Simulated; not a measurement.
# Tl4Pb2Zr2F8, PBE: a self-consistent calculation at fixed positions

Program: an electronic-structure code (development build), plane waves with its own PAW datasets. The cell is a known structure type with other elements put in, then strained and with its atoms displaced. It was generated, and needn't be a real material.

## Input

Lengths are in Å, energies in eV and positions fractional. Keys for the starting density, mixing and convergence are left out.

```yaml
crystal:
  lattice:
    - [0.044217, 7.45574, 0.00152]
    - [7.04605, -3.686291, 0.020887]
    - [2.005448, 0.010731, -5.871357]
  atoms:
    - { symbol: Tl, position: [0.609347, 0.498858, 0.773044] }
    - { symbol: Tl, position: [0.126855, 0.512922, 0.73722] }
    - { symbol: Tl, position: [0.386882, 0.501839, 0.230067] }
    - { symbol: Tl, position: [0.86416, 0.479931, 0.288472] }
    - { symbol: Pb, position: [0.636982, 0.017509, 0.75378] }
    - { symbol: Pb, position: [0.369752, 0.988182, 0.247572] }
    - { symbol: Zr, position: [0.1175, 0.999567, 0.724571] }
    - { symbol: Zr, position: [0.873002, 0.009674, 0.243079] }
    - { symbol: F, position: [0.207687, 0.190508, 0.987583] }
    - { symbol: F, position: [0.010965, 0.810875, 0.508836] }
    - { symbol: F, position: [0.792832, 0.79591, 0.010555] }
    - { symbol: F, position: [0.990965, 0.191532, 0.4955] }
    - { symbol: F, position: [0.434556, 0.214222, 0.52538] }
    - { symbol: F, position: [0.208624, 0.780416, 0.96118] }
    - { symbol: F, position: [0.547362, 0.777794, 0.452639] }
    - { symbol: F, position: [0.78872, 0.226672, 0.038023] }
kpoints:
  mp_grid: { grid: [3, 3, 3], shift: [0.0, 0.0, 0.0] }
magnetization:
  spin_polarized: false
scf:
  occupations: { method: fermi_dirac }
  lower_state_search: "off"
hamiltonian:
  pseudopotentials: { kind: paw }
  xc: pbe
basis:
  ecutwfc: 420
```

## Result

- Free energy: -84427.1347 eV per cell, -5276.6959 eV per atom (its zero depends on the PAW datasets)
- Energy extrapolated to zero smearing: -84426.9219 eV per cell
- Valence electrons: 160
- k-points at the start of the run: 14
- Spin: not polarised

Electrons near each atom are the smooth valence density's integral over a sphere (radii in Å: Tl 1.40, Pb 1.40, Zr 1.40, F 0.96). The spheres may overlap, only waves up to 11 Å⁻¹ are summed, and the values aren't ionic charges.

| Atom | Electrons |
|---|---|
| Tl 1 | 11.18 |
| Tl 2 | 11.18 |
| Tl 3 | 11.19 |
| Tl 4 | 11.18 |
| Pb 5 | 11.88 |
| Pb 6 | 11.86 |
| Zr 7 | 9.81 |
| Zr 8 | 9.79 |
| F 9 | 6.66 |
| F 10 | 6.69 |
| F 11 | 6.66 |
| F 12 | 6.69 |
| F 13 | 6.67 |
| F 14 | 6.66 |
| F 15 | 6.65 |
| F 16 | 6.68 |

Long-wave Fourier components of the smooth valence density, as its integral over the cell times exp(-iG·r), in electrons:

| h k l | d, Å | Re | Im |
|---|---|---|---|
| 0 1 0 | 6.695 | 13.3 | -1.28 |
| 1 0 0 | 6.545 | 3.90 | 0.26 |
| 1 -1 0 | 6.483 | 3.63 | 0.18 |
| 0 0 1 | 5.878 | -1.21 | -0.44 |
| 0 1 1 | 5.347 | -1.30 | 0.24 |
| 1 0 1 | 4.758 | 2.79 | 3.12 |
| 1 -1 -1 | 4.736 | -3.53 | 0.77 |
| 1 0 -1 | 4.069 | -2.08 | -1.07 |
| 1 -1 1 | 4.052 | 1.08 | 1.89 |
| 1 1 0 | 3.849 | 3.82 | -1.08 |
| 0 1 -1 | 3.848 | -0.78 | 0.70 |
| 1 -2 0 | 3.811 | -2.90 | -0.46 |
| 2 -1 0 | 3.728 | -11.3 | -0.99 |
| 1 1 1 | 3.725 | -4.69 | 2.14 |

This state isn't known to be the ground state.
